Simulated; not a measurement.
# Ho2Sn4, r2SCAN: a self-consistent calculation at fixed positions

Program: an electronic-structure code (development build), plane waves with its own PAW datasets. The cell is a known structure type with other elements put in, at an estimated volume. It was generated, and needn't be a real material.

## Input

Lengths are in Å, energies in eV and positions fractional. Keys for the starting density, mixing and convergence are left out.

```yaml
crystal:
  lattice:
    - [4.406296, 0.0, 0.0]
    - [2.203148, -8.142311, 0.0]
    - [0.0, 0.0, -4.325539]
  atoms:
    - { symbol: Ho, position: [0.104, 0.792, 0.75] }
    - { symbol: Ho, position: [0.896, 0.208, 0.25] }
    - { symbol: Sn, position: [0.435, 0.13, 0.75] }
    - { symbol: Sn, position: [0.565, 0.87, 0.25] }
    - { symbol: Sn, position: [0.75, 0.5, 0.75] }
    - { symbol: Sn, position: [0.25, 0.5, 0.25] }
kpoints:
  mp_grid: { grid: [4, 3, 4], shift: [0.5, 0.5, 0.0] }
magnetization:
  spin_polarized: false
scf:
  occupations: { method: fermi_dirac }
  lower_state_search: standard
hamiltonian:
  pseudopotentials: { kind: paw }
  xc: r2scan
basis:
  ecutwfc: 500
```

## Result

- Free energy: -46813.7691 eV per cell, -7802.2948 eV per atom (its zero depends on the PAW datasets)
- Energy extrapolated to zero smearing: -46813.3833 eV per cell
- Valence electrons: 98
- k-points at the start of the run: 18
- Spin: not polarised

Electrons near each atom are the smooth valence density's integral over a sphere (radii in Å: Ho 1.40, Sn 1.40). The spheres may overlap, only waves up to 11 Å⁻¹ are summed, and the values aren't ionic charges.

| Atom | Electrons |
|---|---|
| Ho 1 | 18.91 |
| Ho 2 | 18.91 |
| Sn 3 | 12.32 |
| Sn 4 | 12.32 |
| Sn 5 | 12.28 |
| Sn 6 | 12.28 |

Long-wave Fourier components of the smooth valence density, as its integral over the cell times exp(-iG·r), in electrons:

| h k l | d, Å | Re | Im |
|---|---|---|---|
| 0 1 0 | 8.142 | 2.08 | 0.00 |
| 1 0 0 | 4.253 | 6.90 | 0.00 |
| 1 1 0 | 4.253 | 6.90 | 0.00 |
| 0 2 0 | 4.071 | -8.84 | 0.00 |
| 0 1 1 | 3.820 | -15.7 | 0.00 |
| 0 1 -1 | 3.820 | 15.7 | 0.00 |
| 1 2 0 | 3.421 | -17.3 | 0.00 |
| 1 -1 0 | 3.421 | -17.3 | 0.00 |
| 1 0 1 | 3.033 | 6.58 | 0.00 |
| 1 0 -1 | 3.033 | -6.58 | 0.00 |
| 1 1 1 | 3.033 | -6.58 | 0.00 |
| 1 1 -1 | 3.033 | 6.58 | 0.00 |
| 0 2 1 | 2.965 | 2.71 | 0.00 |
| 0 2 -1 | 2.965 | -2.71 | 0.00 |

This state isn't known to be the ground state.
